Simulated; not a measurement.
# Zn, a composed functional: a self-consistent calculation at fixed positions

Program: an electronic-structure code (development build), plane waves with its own PAW datasets. The cell is a known structure type with other elements put in, then strained and with its atoms displaced. It was generated, and needn't be a real material.

## Input

Lengths are in Å, energies in eV and positions fractional. Keys for the starting density, mixing and convergence are left out.

```yaml
crystal:
  lattice:
    - [-1.722455, 1.86988, 1.720049]
    - [1.829642, -1.748386, 1.705741]
    - [1.643294, 1.669225, -1.598555]
  atoms:
    - { symbol: Zn, position: [0.915305, 0.002409, 0.161386] }
kpoints:
  mp_grid: { grid: [7, 7, 7], shift: [0.0, 0.0, 0.0] }
magnetization:
  spin_polarized: false
scf:
  occupations: { method: fermi_dirac }
  lower_state_search: "off"
hamiltonian:
  pseudopotentials: { kind: paw }
  xc: { exchange: { slater: 0.29, rpbe: 0.71 }, correlation: lda }
basis:
  ecutwfc: 420
```

## Result

- Free energy: -3325.2138 eV per cell, -3325.2138 eV per atom (its zero depends on the PAW datasets)
- Energy extrapolated to zero smearing: -3325.2084 eV per cell
- Valence electrons: 12
- k-points at the start of the run: 172
- Spin: not polarised

Electrons near each atom are the smooth valence density's integral over a sphere (radii in Å: Zn 1.40). The spheres may overlap, only waves up to 11 Å⁻¹ are summed, and the values aren't ionic charges.

| Atom | Electrons |
|---|---|
| Zn 1 | 10.96 |

Long-wave Fourier components of the smooth valence density, as its integral over the cell times exp(-iG·r), in electrons:

| h k l | d, Å | Re | Im |
|---|---|---|---|
| 1 0 0 | 2.547 | 6.59 | 3.88 |
| 1 -1 0 | 2.535 | 6.51 | 3.97 |
| 0 1 0 | 2.514 | 7.58 | -0.12 |
| 0 0 1 | 2.415 | 3.89 | -6.24 |
| 0 1 -1 | 2.370 | 3.93 | 6.10 |
| 1 0 -1 | 2.357 | 0.18 | 7.22 |
| 1 -1 1 | 1.765 | 5.13 | -2.59 |
| 1 -1 -1 | 1.732 | 0.05 | 5.65 |
| 1 1 -1 | 1.707 | 0.22 | 5.57 |
| 2 -1 0 | 1.472 | 2.26 | 4.22 |
| 1 1 0 | 1.460 | 4.11 | 2.34 |
| 1 0 1 | 1.457 | 4.18 | -2.18 |
| 1 -2 0 | 1.453 | 3.98 | 2.51 |
| 0 1 1 | 1.441 | 2.40 | -3.99 |

This state isn't known to be the ground state.
